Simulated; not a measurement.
# Ru3Zr3Si3, r2SCAN: a self-consistent calculation at fixed positions

Program: an electronic-structure code (development build), plane waves with its own PAW datasets. The cell is a slab in vacuum. It was generated, and needn't be a real material.

## Input

Lengths are in Å, energies in eV and positions fractional. Keys for the starting density, mixing and convergence are left out.

```yaml
crystal:
  lattice:
    - [7.693681, 0.0, 0.0]
    - [-1.092133, -7.608901, 0.0]
    - [0.0, 0.0, 18.41323261]
  atoms:
    - { symbol: Ru, position: [0.42571, 0.47734, 0.53837546] }
    - { symbol: Ru, position: [0.876, 0.151118, 0.49305409] }
    - { symbol: Ru, position: [0.106114, 0.911268, 0.50643516] }
    - { symbol: Zr, position: [0.725467, 0.751454, 0.52416353] }
    - { symbol: Zr, position: [0.507851, 0.091407, 0.47226442] }
    - { symbol: Zr, position: [0.102586, 0.51881, 0.48417362] }
    - { symbol: Si, position: [0.203243, 0.186645, 0.53282477] }
    - { symbol: Si, position: [0.400096, 0.7507, 0.46162454] }
    - { symbol: Si, position: [0.736208, 0.434948, 0.47258453] }
kpoints:
  mp_grid: { grid: [3, 3, 1], shift: [0.0, 0.0, 0.0] }
magnetization:
  spin_polarized: false
scf:
  occupations: { method: fermi_dirac }
  lower_state_search: "off"
hamiltonian:
  pseudopotentials: { kind: paw }
  xc: r2scan
efield:
  axis: 3
  dipole_correction: true
  amplitude: -0.052
basis:
  ecutwfc: 500
```

## Result

- Free energy: -32163.9651 eV per cell, -3573.7739 eV per atom (its zero depends on the PAW datasets)
- Energy extrapolated to zero smearing: -32163.7889 eV per cell
- Valence electrons: 96
- k-points at the start of the run: 5
- Spin: not polarised

Electrons near each atom are the smooth valence density's integral over a sphere (radii in Å: Ru 1.40, Zr 1.40, Si 1.40). The spheres may overlap, only waves up to 11 Å⁻¹ are summed, and the values aren't ionic charges.

| Atom | Electrons |
|---|---|
| Ru 1 | 14.95 |
| Ru 2 | 14.86 |
| Ru 3 | 15.00 |
| Zr 4 | 9.82 |
| Zr 5 | 9.81 |
| Zr 6 | 9.82 |
| Si 7 | 3.52 |
| Si 8 | 3.29 |
| Si 9 | 3.22 |

Long-wave Fourier components of the smooth valence density, as its integral over the cell times exp(-iG·r), in electrons:

| h k l | d, Å | Re | Im |
|---|---|---|---|
| 0 0 1 | 18.413 | -93.0 | 1.53 |
| 0 0 2 | 9.207 | 84.5 | -2.92 |
| 1 0 0 | 7.616 | 3.37 | -2.61 |
| 0 1 0 | 7.609 | 3.38 | -1.33 |
| 1 0 1 | 7.037 | -2.64 | 0.89 |
| 1 0 -1 | 7.037 | -5.09 | 3.90 |
| 0 1 1 | 7.032 | -5.07 | -1.69 |
| 0 1 -1 | 7.032 | -2.28 | 4.31 |
| 0 0 3 | 6.138 | -72.5 | 4.01 |
| 1 0 2 | 5.868 | 3.03 | 1.08 |
| 1 0 -2 | 5.868 | 7.39 | -4.72 |
| 0 1 2 | 5.865 | 7.30 | 4.38 |
| 0 1 -2 | 5.865 | 1.66 | -6.86 |
| 1 -1 0 | 5.811 | 8.83 | 5.97 |

This state isn't known to be the ground state.
